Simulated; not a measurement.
# Ag, a composed functional: a self-consistent calculation at fixed positions

Program: an electronic-structure code (development build), plane waves with its own PAW datasets. The system is an isolated atom, molecule or cluster in a periodic box.

## Input

Lengths are in Å, energies in eV and positions fractional. Keys for the starting density, mixing and convergence are left out.

```yaml
crystal:
  lattice:
    - [11.265611, 0.0, 0.0]
    - [0.0, 9.970667, 0.0]
    - [0.0, 0.0, 8.781283]
  atoms:
    - { symbol: Ag, position: [0.299184, 0.761939, 0.772271] }
kpoints:
  mp_grid: { grid: [1, 1, 1], shift: [0.0, 0.0, 0.0] }
magnetization:
  spin_polarized: false
scf:
  occupations: { method: fermi_dirac }
  lower_state_search: "off"
hamiltonian:
  pseudopotentials: { kind: paw }
  xc: { exchange: r2scan, correlation: pbe }
basis:
  ecutwfc: 500
```

## Result

- Free energy: -7600.2432 eV per cell, -7600.2432 eV per atom (its zero depends on the PAW datasets)
- Energy extrapolated to zero smearing: -7600.1739 eV per cell
- Valence electrons: 19
- k-points at the start of the run: 1
- Spin: not polarised

Electrons near each atom are the smooth valence density's integral over a sphere (radii in Å: Ag 1.40). The spheres may overlap, only waves up to 11 Å⁻¹ are summed, and the values aren't ionic charges.

| Atom | Electrons |
|---|---|
| Ag 1 | 17.82 |

Long-wave Fourier components of the smooth valence density, as its integral over the cell times exp(-iG·r), in electrons:

| h k l | d, Å | Re | Im |
|---|---|---|---|
| 1 0 0 | 11.266 | -5.59 | -17.5 |
| 0 1 0 | 9.971 | 1.36 | 18.1 |
| 0 0 1 | 8.781 | 2.51 | 17.8 |
| 1 1 0 | 7.466 | 16.3 | -6.60 |
| 1 -1 0 | 7.466 | -17.1 | 4.09 |
| 1 0 1 | 6.926 | 15.7 | -7.56 |
| 1 0 -1 | 6.926 | -17.2 | 2.93 |
| 0 1 1 | 6.590 | -16.9 | 3.68 |
| 0 1 -1 | 6.590 | 17.2 | 1.12 |
| 1 1 1 | 5.688 | 8.39 | 14.5 |
| 1 1 -1 | 5.688 | -4.05 | -16.3 |
| 1 -1 1 | 5.688 | -6.12 | -15.6 |
| 1 -1 -1 | 5.688 | 1.57 | 16.7 |
| 2 0 0 | 5.633 | -13.6 | 9.69 |

This state isn't known to be the ground state.
